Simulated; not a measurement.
# N6Li2Ni2, PBE +U: a self-consistent calculation at fixed positions

Program: an electronic-structure code (development build), plane waves with its own PAW datasets. The cell is a known structure type with other elements put in, at an estimated volume. It was generated, and needn't be a real material.

## Input

Lengths are in Å, energies in eV and positions fractional. Keys for the starting density, mixing and convergence are left out.

```yaml
crystal:
  lattice:
    - [2.76776503, 0.0, 0.0]
    - [1.38388251, -4.599726, 0.0]
    - [0.0, 0.0, -6.76966777]
  atoms:
    - { symbol: "N", position: [0.9251, 0.1498, 0.75] }
    - { symbol: "N", position: [0.0749, 0.8502, 0.25] }
    - { symbol: "N", position: [0.6245, 0.751, 0.9431] }
    - { symbol: "N", position: [0.3755, 0.249, 0.4431] }
    - { symbol: "N", position: [0.3755, 0.249, 0.0569] }
    - { symbol: "N", position: [0.6245, 0.751, 0.5569] }
    - { symbol: Li, position: [0.2558, 0.4884, 0.75] }
    - { symbol: Li, position: [0.7442, 0.5116, 0.25] }
    - { symbol: Ni, position: [0.0, 0.0, 0.0], spin: 2.0 }
    - { symbol: Ni, position: [0.0, 0.0, 0.5], spin: 2.0 }
kpoints:
  mp_grid: { grid: [7, 4, 3], shift: [0.5, 0.0, 0.5] }
magnetization:
  spin_polarized: true
scf:
  occupations: { method: fermi_dirac, width: 0.099 }
hamiltonian:
  pseudopotentials: { kind: paw }
  xc: pbe
  hubbard:
    projectors: all-electron-ortho-atomic
    sites: [{ species: Ni, l: d, u_eff: 3.49 }]
total_charge: -1
basis:
  ecutwfc: 420
```

## Result

- Free energy: -14368.0035 eV per cell, -1436.8004 eV per atom (its zero depends on the PAW datasets)
- Energy extrapolated to zero smearing: -14367.9374 eV per cell
- Valence electrons: 73
- k-points at the start of the run: 43 (the crystal's symmetry wasn't imposed)
- Spin: collinear
- Total spin moment of the cell: about 0.0 μB

Electrons near each atom are the smooth valence density's integral over a sphere (radii in Å: N 1.02, Li 1.40, Ni 1.38). The spheres may overlap, only waves up to 11 Å⁻¹ are summed, and the values aren't ionic charges. The spin moments are the program's own, from other spheres that don't overlap.

| Atom | Electrons | Spin moment, μB |
|---|---|---|
| N 1 | 4.78 | 0.00 |
| N 2 | 4.78 | 0.00 |
| N 3 | 4.74 | -0.16 |
| N 4 | 4.74 | -0.16 |
| N 5 | 4.74 | 0.16 |
| N 6 | 4.74 | 0.16 |
| Li 7 | 3.37 | 0.00 |
| Li 8 | 3.37 | 0.00 |
| Ni 9 | 19.92 | 0.00 |
| Ni 10 | 19.92 | 0.00 |

Long-wave Fourier components of the smooth valence density, as its integral over the cell times exp(-iG·r), in electrons:

| h k l | d, Å | Re | Im |
|---|---|---|---|
| 0 1 0 | 4.600 | 31.7 | 0.00 |
| 0 1 1 | 3.805 | 1.19 | 0.00 |
| 0 1 -1 | 3.805 | -1.19 | 0.00 |
| 0 0 2 | 3.385 | 28.1 | 0.00 |
| 0 1 2 | 2.726 | 25.7 | 0.00 |
| 0 1 -2 | 2.726 | 25.7 | 0.00 |
| 1 0 0 | 2.650 | 22.2 | 0.00 |
| 1 1 0 | 2.650 | 22.2 | 0.00 |
| 1 0 1 | 2.468 | -1.96 | 0.00 |
| 1 0 -1 | 2.468 | 1.96 | 0.00 |
| 1 1 1 | 2.468 | 1.96 | 0.00 |
| 1 1 -1 | 2.468 | -1.96 | 0.00 |
| 0 2 0 | 2.300 | 14.8 | 0.00 |
| 0 2 1 | 2.178 | 3.81 | 0.00 |

This state isn't known to be the ground state.
